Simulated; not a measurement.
# Gd2Cu2, r2SCAN: a self-consistent calculation at fixed positions

Program: an electronic-structure code (development build), plane waves with its own PAW datasets. The cell is a known structure type with other elements put in, at an estimated volume. It was generated, and needn't be a real material.

## Input

Lengths are in Å, energies in eV and positions fractional. Keys for the starting density, mixing and convergence are left out.

```yaml
crystal:
  lattice:
    - [3.44686958, 3.44686958, 0.0]
    - [0.0, 3.44686958, 3.44686958]
    - [3.44686958, 0.0, 3.44686958]
  atoms:
    - { symbol: Gd, position: [0.0, 0.0, 0.0] }
    - { symbol: Gd, position: [0.5, 0.5, 0.5] }
    - { symbol: Cu, position: [0.25, 0.25, 0.25] }
    - { symbol: Cu, position: [0.75, 0.75, 0.75] }
kpoints:
  mp_grid: { grid: [5, 5, 5], shift: [0.0, 0.0, 0.0] }
magnetization:
  spin_polarized: true
scf:
  occupations: { method: fermi_dirac }
hamiltonian:
  pseudopotentials: { kind: paw }
  xc: r2scan
basis:
  ecutwfc: 500
```

## Result

- Free energy: -31955.5507 eV per cell, -7988.8877 eV per atom (its zero depends on the PAW datasets)
- Energy extrapolated to zero smearing: -31955.4956 eV per cell
- Valence electrons: 74
- k-points at the start of the run: 63 (the crystal's symmetry wasn't imposed)
- Spin: collinear
- Total spin moment of the cell: about 14.8 μB

Electrons near each atom are the smooth valence density's integral over a sphere (radii in Å: Gd 1.40, Cu 1.40). The spheres may overlap, only waves up to 11 Å⁻¹ are summed, and the values aren't ionic charges. The spin moments are the program's own, from other spheres that don't overlap.

| Atom | Electrons | Spin moment, μB |
|---|---|---|
| Gd 1 | 15.73 | 7.15 |
| Gd 2 | 15.73 | 7.15 |
| Cu 3 | 18.55 | 0.03 |
| Cu 4 | 18.55 | 0.03 |

Long-wave Fourier components of the smooth valence density, as its integral over the cell times exp(-iG·r), in electrons:

| h k l | d, Å | Re | Im |
|---|---|---|---|
| 0 1 1 | 3.447 | -7.84 | 0.00 |
| 1 0 1 | 3.447 | -7.84 | 0.00 |
| 1 1 0 | 3.447 | -7.84 | 0.00 |
| 0 1 -1 | 2.437 | 42.9 | 0.00 |
| 1 0 -1 | 2.437 | 42.9 | 0.00 |
| 1 1 2 | 2.437 | 42.9 | 0.00 |
| 1 2 1 | 2.437 | 42.9 | 0.00 |
| 1 -1 0 | 2.437 | 42.9 | 0.00 |
| 2 1 1 | 2.437 | 42.9 | 0.00 |
| 0 0 2 | 1.990 | -9.47 | 0.00 |
| 0 2 0 | 1.990 | -9.47 | 0.00 |
| 2 0 0 | 1.990 | -9.46 | 0.00 |
| 2 2 2 | 1.990 | -9.47 | 0.00 |
| 0 2 2 | 1.723 | 29.9 | 0.00 |

This state isn't known to be the ground state.
